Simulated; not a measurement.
# N2OC, r2SCAN: a self-consistent calculation at fixed positions

Program: an electronic-structure code (development build), plane waves with its own PAW datasets. The system is an isolated atom, molecule or cluster in a periodic box.

## Input

Lengths are in Å, energies in eV and positions fractional. Keys for the starting density, mixing and convergence are left out.

```yaml
crystal:
  lattice:
    - [9.24675, 0.0, 0.0]
    - [0.0, 10.078438, 0.0]
    - [0.0, 0.0, 7.972166]
  atoms:
    - { symbol: "N", position: [0.451363397, 0.410209917, 0.512362373] }
    - { symbol: "N", position: [0.418702782, 0.525992562, 0.506857175] }
    - { symbol: O, position: [0.51312911, 0.615849226, 0.485644651] }
    - { symbol: C, position: [0.581297218, 0.384150774, 0.514355349] }
kpoints:
  mp_grid: { grid: [1, 1, 1], shift: [0.0, 0.0, 0.0] }
magnetization:
  spin_polarized: false
scf:
  occupations: { method: gaussian, width: 0.0178 }
  lower_state_search: "off"
hamiltonian:
  pseudopotentials: { kind: paw }
  xc: r2scan
basis:
  ecutwfc: 500
```

## Result

- Free energy: -1580.7476 eV per cell, -395.1869 eV per atom (its zero depends on the PAW datasets)
- Energy extrapolated to zero smearing: -1580.7476 eV per cell
- Valence electrons: 20
- k-points at the start of the run: 1
- Spin: not polarised

Electrons near each atom are the smooth valence density's integral over a sphere (radii in Å: N 1.02, O 0.95, C 1.06). The spheres may overlap, only waves up to 11 Å⁻¹ are summed, and the values aren't ionic charges.

| Atom | Electrons |
|---|---|
| N 1 | 6.00 |
| N 2 | 6.00 |
| O 3 | 5.84 |
| C 4 | 4.06 |

Long-wave Fourier components of the smooth valence density, as its integral over the cell times exp(-iG·r), in electrons:

| h k l | d, Å | Re | Im |
|---|---|---|---|
| 0 1 0 | 10.078 | -15.9 | -0.26 |
| 1 0 0 | 9.247 | -17.6 | -1.46 |
| 0 0 1 | 7.972 | -18.7 | 0.38 |
| 1 1 0 | 6.814 | 14.4 | 1.59 |
| 1 -1 0 | 6.814 | 13.4 | 1.89 |
| 0 1 1 | 6.253 | 15.6 | -0.19 |
| 0 1 -1 | 6.253 | 14.1 | 0.49 |
| 1 0 1 | 6.038 | 16.6 | 1.15 |
| 1 0 -1 | 6.038 | 16.4 | 1.66 |
| 1 1 1 | 5.180 | -14.3 | -1.09 |
| 1 1 -1 | 5.180 | -12.8 | -1.79 |
| 1 -1 1 | 5.180 | -12.1 | -1.74 |
| 1 -1 -1 | 5.180 | -13.1 | -2.02 |
| 0 2 0 | 5.039 | 6.60 | 0.21 |

This state isn't known to be the ground state.
